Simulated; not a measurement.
# Si4Hf2, a composed functional: a self-consistent calculation at fixed positions

Program: an electronic-structure code (development build), plane waves with its own PAW datasets. The cell is strained, with displaced atoms. It was generated, and needn't be a real material.

## Input

Lengths are in Å, energies in eV and positions fractional. Keys for the starting density, mixing and convergence are left out.

```yaml
crystal:
  lattice:
    - [3.662586, -0.038032, -0.008197]
    - [1.906747, -7.328205, 0.001707]
    - [0.008128, 0.002902, -3.637896]
  atoms:
    - { symbol: Si, position: [0.406572, 0.121525, 0.785231] }
    - { symbol: Si, position: [0.544355, 0.896363, 0.234017] }
    - { symbol: Hf, position: [0.034194, 0.795262, 0.795321] }
    - { symbol: Hf, position: [0.896428, 0.21968, 0.203587] }
    - { symbol: Si, position: [0.738419, 0.504794, 0.773457] }
    - { symbol: Si, position: [0.291095, 0.480846, 0.196635] }
kpoints:
  mp_grid: { grid: [5, 3, 5], shift: [0.0, 0.5, 0.0] }
magnetization:
  spin_polarized: false
scf:
  occupations: { method: fermi_dirac, width: 0.0437 }
  lower_state_search: "off"
hamiltonian:
  pseudopotentials: { kind: paw }
  xc: { exchange: rpbe, correlation: pbe }
basis:
  ecutwfc: 420
```

## Result

- Free energy: -34024.5190 eV per cell, -5670.7532 eV per atom (its zero depends on the PAW datasets)
- Energy extrapolated to zero smearing: -34024.5154 eV per cell
- Valence electrons: 68
- k-points at the start of the run: 38
- Spin: not polarised

Electrons near each atom are the smooth valence density's integral over a sphere (radii in Å: Si 1.40, Hf 1.40). The spheres may overlap, only waves up to 11 Å⁻¹ are summed, and the values aren't ionic charges.

| Atom | Electrons |
|---|---|
| Si 1 | 3.80 |
| Si 2 | 3.79 |
| Hf 3 | 24.22 |
| Hf 4 | 24.38 |
| Si 5 | 3.62 |
| Si 6 | 3.64 |

Long-wave Fourier components of the smooth valence density, as its integral over the cell times exp(-iG·r), in electrons:

| h k l | d, Å | Re | Im |
|---|---|---|---|
| 0 1 0 | 7.308 | 9.72 | -1.11 |
| 0 2 0 | 3.654 | -30.8 | 3.51 |
| 0 0 1 | 3.638 | 12.6 | 0.03 |
| 1 1 0 | 3.570 | 20.8 | 3.73 |
| 1 0 0 | 3.535 | 30.6 | 7.22 |
| 0 1 -1 | 3.259 | 34.7 | -1.85 |
| 0 1 1 | 3.255 | -30.4 | 1.00 |
| 1 2 0 | 2.957 | -22.4 | -2.73 |
| 1 -1 0 | 2.899 | -6.64 | -1.95 |
| 0 2 -1 | 2.580 | 4.62 | -0.53 |
| 0 2 1 | 2.576 | -19.6 | 1.83 |
| 1 1 1 | 2.553 | -16.8 | -3.08 |
| 1 1 -1 | 2.543 | 27.1 | 4.95 |
| 1 0 1 | 2.541 | 18.9 | 4.48 |

This state isn't known to be the ground state.
